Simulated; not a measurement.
# Al4I2Y4, r2SCAN: a self-consistent calculation at fixed positions

Program: an electronic-structure code (development build), plane waves with its own PAW datasets. The cell is a known structure type with other elements put in, then strained and with its atoms displaced. It was generated, and needn't be a real material.

## Input

Lengths are in Å, energies in eV and positions fractional. Keys for the starting density, mixing and convergence are left out.

```yaml
crystal:
  lattice:
    - [4.203162, -0.062294, -0.041184]
    - [-2.155529, 3.632488, 0.051164]
    - [-0.165845, 0.142157, 16.898361]
  atoms:
    - { symbol: Al, position: [0.66463, 0.32052, 0.003999] }
    - { symbol: Al, position: [0.319598, 0.658011, 0.501279] }
    - { symbol: Al, position: [0.682716, 0.336473, 0.493649] }
    - { symbol: Al, position: [0.335224, 0.675812, 0.994102] }
    - { symbol: I, position: [0.317774, 0.661895, 0.254509] }
    - { symbol: I, position: [0.666806, 0.335103, 0.743273] }
    - { symbol: "Y", position: [0.003949, 0.013718, 0.120913] }
    - { symbol: "Y", position: [0.987885, 0.006992, 0.621744] }
    - { symbol: "Y", position: [0.976466, 0.990489, 0.378519] }
    - { symbol: "Y", position: [0.001213, 0.010621, 0.877933] }
kpoints:
  mp_grid: { grid: [5, 5, 1], shift: [0.0, 0.5, 0.5] }
magnetization:
  spin_polarized: false
scf:
  occupations: { method: fermi_dirac, width: 0.1279 }
  lower_state_search: "off"
hamiltonian:
  pseudopotentials: { kind: paw }
  xc: r2scan
total_charge: 1
basis:
  ecutwfc: 500
```

## Result

- Free energy: -32673.5605 eV per cell, -3267.3561 eV per atom (its zero depends on the PAW datasets)
- Energy extrapolated to zero smearing: -32673.4298 eV per cell
- Valence electrons: 89
- k-points at the start of the run: 13
- Spin: not polarised

Electrons near each atom are the smooth valence density's integral over a sphere (radii in Å: Al 1.40, I 1.40, Y 1.40). The spheres may overlap, only waves up to 11 Å⁻¹ are summed, and the values aren't ionic charges.

| Atom | Electrons |
|---|---|
| Al 1 | 2.36 |
| Al 2 | 2.37 |
| Al 3 | 2.37 |
| Al 4 | 2.36 |
| I 5 | 15.14 |
| I 6 | 15.14 |
| Y 7 | 8.75 |
| Y 8 | 8.77 |
| Y 9 | 8.78 |
| Y 10 | 8.75 |

Long-wave Fourier components of the smooth valence density, as its integral over the cell times exp(-iG·r), in electrons:

| h k l | d, Å | Re | Im |
|---|---|---|---|
| 0 0 1 | 16.894 | -1.17 | 0.00 |
| 0 0 2 | 8.447 | -19.4 | -0.21 |
| 0 0 3 | 5.631 | 3.10 | -0.20 |
| 0 0 4 | 4.223 | 2.03 | 0.80 |
| 1 -1 0 | 3.676 | 10.7 | 1.67 |
| 1 -1 -1 | 3.611 | -19.0 | -1.07 |
| 0 1 0 | 3.600 | 10.9 | -1.00 |
| 1 0 0 | 3.583 | 12.4 | 0.68 |
| 1 -1 1 | 3.573 | 19.8 | 0.54 |
| 0 1 1 | 3.533 | 20.4 | -0.36 |
| 1 0 -1 | 3.511 | 20.1 | -0.37 |
| 0 1 -1 | 3.509 | -19.1 | -0.86 |
| 1 0 1 | 3.499 | -19.6 | -2.16 |
| 1 -1 -2 | 3.402 | 12.1 | 0.48 |

This state isn't known to be the ground state.
